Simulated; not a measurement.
# Si2Cr4O8, PBE +U: a self-consistent calculation at fixed positions

Program: an electronic-structure code (development build), plane waves with its own PAW datasets. The cell is a known structure type with other elements put in, at an estimated volume. It was generated, and needn't be a real material.

## Input

Lengths are in Å, energies in eV and positions fractional. Keys for the starting density, mixing and convergence are left out.

```yaml
crystal:
  lattice:
    - [0.0, 5.60739783, 0.0]
    - [4.9003786, -2.80369942, 0.0]
    - [0.0, 0.0, -4.74922294]
  atoms:
    - { symbol: Si, position: [0.333, 0.666, 0.1013], spin: 0.0 }
    - { symbol: Si, position: [0.667, 0.334, 0.8987], spin: 0.0 }
    - { symbol: Cr, position: [0.0, 0.0, 0.0], spin: 3.0 }
    - { symbol: Cr, position: [0.5, 0.0, 0.5], spin: 3.0 }
    - { symbol: Cr, position: [0.5, 0.5, 0.5], spin: 3.0 }
    - { symbol: Cr, position: [0.0, 0.5, 0.5], spin: 3.0 }
    - { symbol: O, position: [0.8194, 0.6388, 0.778], spin: 0.0 }
    - { symbol: O, position: [0.1806, 0.3612, 0.222], spin: 0.0 }
    - { symbol: O, position: [0.3341, 0.6682, 0.7647], spin: 0.0 }
    - { symbol: O, position: [0.6659, 0.3318, 0.2353], spin: 0.0 }
    - { symbol: O, position: [0.3611, 0.1816, 0.7747], spin: 0.0 }
    - { symbol: O, position: [0.1795, 0.8184, 0.2253], spin: 0.0 }
    - { symbol: O, position: [0.6389, 0.8184, 0.2253], spin: 0.0 }
    - { symbol: O, position: [0.8205, 0.1816, 0.7747], spin: 0.0 }
kpoints:
  mp_grid: { grid: [4, 4, 4], shift: [0.0, 0.5, 0.5] }
magnetization:
  spin_polarized: true
scf:
  occupations: { method: fermi_dirac }
hamiltonian:
  pseudopotentials: { kind: paw }
  xc: pbe
  hubbard:
    projectors: all-electron-ortho-atomic
    sites: [{ species: Cr, l: d, u_eff: 1.1 }]
basis:
  ecutwfc: 420
```

## Result

- Free energy: -19321.9911 eV per cell, -1380.1422 eV per atom (its zero depends on the PAW datasets)
- Energy extrapolated to zero smearing: -19321.9388 eV per cell
- Valence electrons: 112
- k-points at the start of the run: 20
- Spin: collinear
- Total spin moment of the cell: about 2.0 μB

Electrons near each atom are the smooth valence density's integral over a sphere (radii in Å: Si 1.40, Cr 1.40, O 0.95). The spheres may overlap, only waves up to 11 Å⁻¹ are summed, and the values aren't ionic charges. The spin moments are the program's own, from other spheres that don't overlap.

| Atom | Electrons | Spin moment, μB |
|---|---|---|
| Si 1 | 8.13 | 0.01 |
| Si 2 | 8.13 | 0.01 |
| Cr 3 | 13.64 | 3.01 |
| Cr 4 | 14.13 | 1.47 |
| Cr 5 | 14.14 | -1.47 |
| Cr 6 | 14.14 | -1.47 |
| O 7 | 5.93 | -0.01 |
| O 8 | 5.93 | -0.01 |
| O 9 | 5.93 | 0.00 |
| O 10 | 5.93 | 0.00 |
| O 11 | 5.93 | -0.01 |
| O 12 | 5.93 | -0.01 |
| O 13 | 5.93 | -0.01 |
| O 14 | 5.93 | -0.01 |

Long-wave Fourier components of the smooth valence density, as its integral over the cell times exp(-iG·r), in electrons:

| h k l | d, Å | Re | Im |
|---|---|---|---|
| 0 1 0 | 4.900 | -5.67 | 0.00 |
| 1 0 0 | 4.867 | -5.51 | 0.00 |
| 1 -1 0 | 4.867 | -5.51 | 0.00 |
| 0 0 1 | 4.749 | -13.7 | 0.00 |
| 0 1 1 | 3.410 | 22.1 | 0.00 |
| 0 1 -1 | 3.410 | 15.8 | 0.00 |
| 1 0 1 | 3.399 | 16.0 | 0.00 |
| 1 0 -1 | 3.399 | 22.2 | 0.00 |
| 1 -1 1 | 3.399 | 22.2 | 0.00 |
| 1 -1 -1 | 3.399 | 16.0 | 0.00 |
| 1 1 0 | 2.823 | 2.28 | 0.00 |
| 1 -2 0 | 2.823 | 2.28 | 0.00 |
| 2 -1 0 | 2.804 | 2.28 | 0.00 |
| 0 2 0 | 2.450 | 16.6 | 0.00 |

This state isn't known to be the ground state.
